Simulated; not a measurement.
# Sb2V2O6, LDA: a self-consistent calculation at fixed positions

Program: an electronic-structure code (development build), plane waves with its own PAW datasets. The cell is a known structure type with other elements put in, at an estimated volume. It was generated, and needn't be a real material.

## Input

Lengths are in Å, energies in eV and positions fractional. Keys for the starting density, mixing and convergence are left out.

```yaml
crystal:
  lattice:
    - [5.57726145, 0.0, 0.0]
    - [-2.78863072, 4.83005218, 0.0]
    - [-2.78863072, 1.61001368, 4.61628087]
  atoms:
    - { symbol: Sb, position: [0.0, 0.0, 0.0] }
    - { symbol: Sb, position: [0.5, 0.5, 0.5] }
    - { symbol: V, position: [0.2205, 0.7795, 0.6615] }
    - { symbol: V, position: [0.7205, 0.2795, 0.1615] }
    - { symbol: O, position: [0.3974, 0.067, 0.8548] }
    - { symbol: O, position: [0.933, 0.4756, 0.8548] }
    - { symbol: O, position: [0.5244, 0.6026, 0.8548] }
    - { symbol: O, position: [0.433, 0.1026, 0.3548] }
    - { symbol: O, position: [0.0244, 0.567, 0.3548] }
    - { symbol: O, position: [0.8974, 0.9756, 0.3548] }
kpoints:
  mp_grid: { grid: [4, 4, 4], shift: [0.0, 0.0, 0.0] }
magnetization:
  spin_polarized: false
scf:
  occupations: { method: fermi_dirac }
  lower_state_search: "off"
hamiltonian:
  pseudopotentials: { kind: paw }
  xc: lda
basis:
  ecutwfc: 420
```

## Result

- Free energy: -21724.8290 eV per cell, -2172.4829 eV per atom (its zero depends on the PAW datasets)
- Energy extrapolated to zero smearing: -21724.6384 eV per cell
- Valence electrons: 92
- k-points at the start of the run: 13
- Spin: not polarised

Electrons near each atom are the smooth valence density's integral over a sphere (radii in Å: Sb 1.40, V 1.40, O 0.95). The spheres may overlap, only waves up to 11 Å⁻¹ are summed, and the values aren't ionic charges.

| Atom | Electrons |
|---|---|
| Sb 1 | 12.85 |
| Sb 2 | 12.85 |
| V 3 | 12.82 |
| V 4 | 12.82 |
| O 5 | 5.63 |
| O 6 | 5.63 |
| O 7 | 5.63 |
| O 8 | 5.63 |
| O 9 | 5.63 |
| O 10 | 5.63 |

Long-wave Fourier components of the smooth valence density, as its integral over the cell times exp(-iG·r), in electrons:

| h k l | d, Å | Re | Im |
|---|---|---|---|
| 1 0 -1 | 3.962 | -2.78 | 13.8 |
| 0 1 1 | 3.962 | -2.78 | -13.8 |
| 1 -1 0 | 3.962 | -2.78 | -13.8 |
| 1 0 1 | 2.814 | 23.9 | 4.67 |
| 0 1 -1 | 2.814 | 23.9 | -4.67 |
| 1 -1 -2 | 2.814 | 23.9 | -4.67 |
| 2 -1 -1 | 2.789 | 22.8 | 0.00 |
| 1 1 0 | 2.789 | 22.8 | 0.00 |
| 1 -2 -1 | 2.789 | 22.8 | 0.00 |
| 1 1 1 | 2.387 | 8.69 | -6.65 |
| 1 1 -1 | 2.387 | -8.69 | -6.65 |
| 2 -1 0 | 2.387 | -8.69 | 6.65 |
| 2 -1 -2 | 2.387 | 8.69 | 6.65 |
| 1 -2 0 | 2.387 | 8.69 | -6.65 |

This state isn't known to be the ground state.
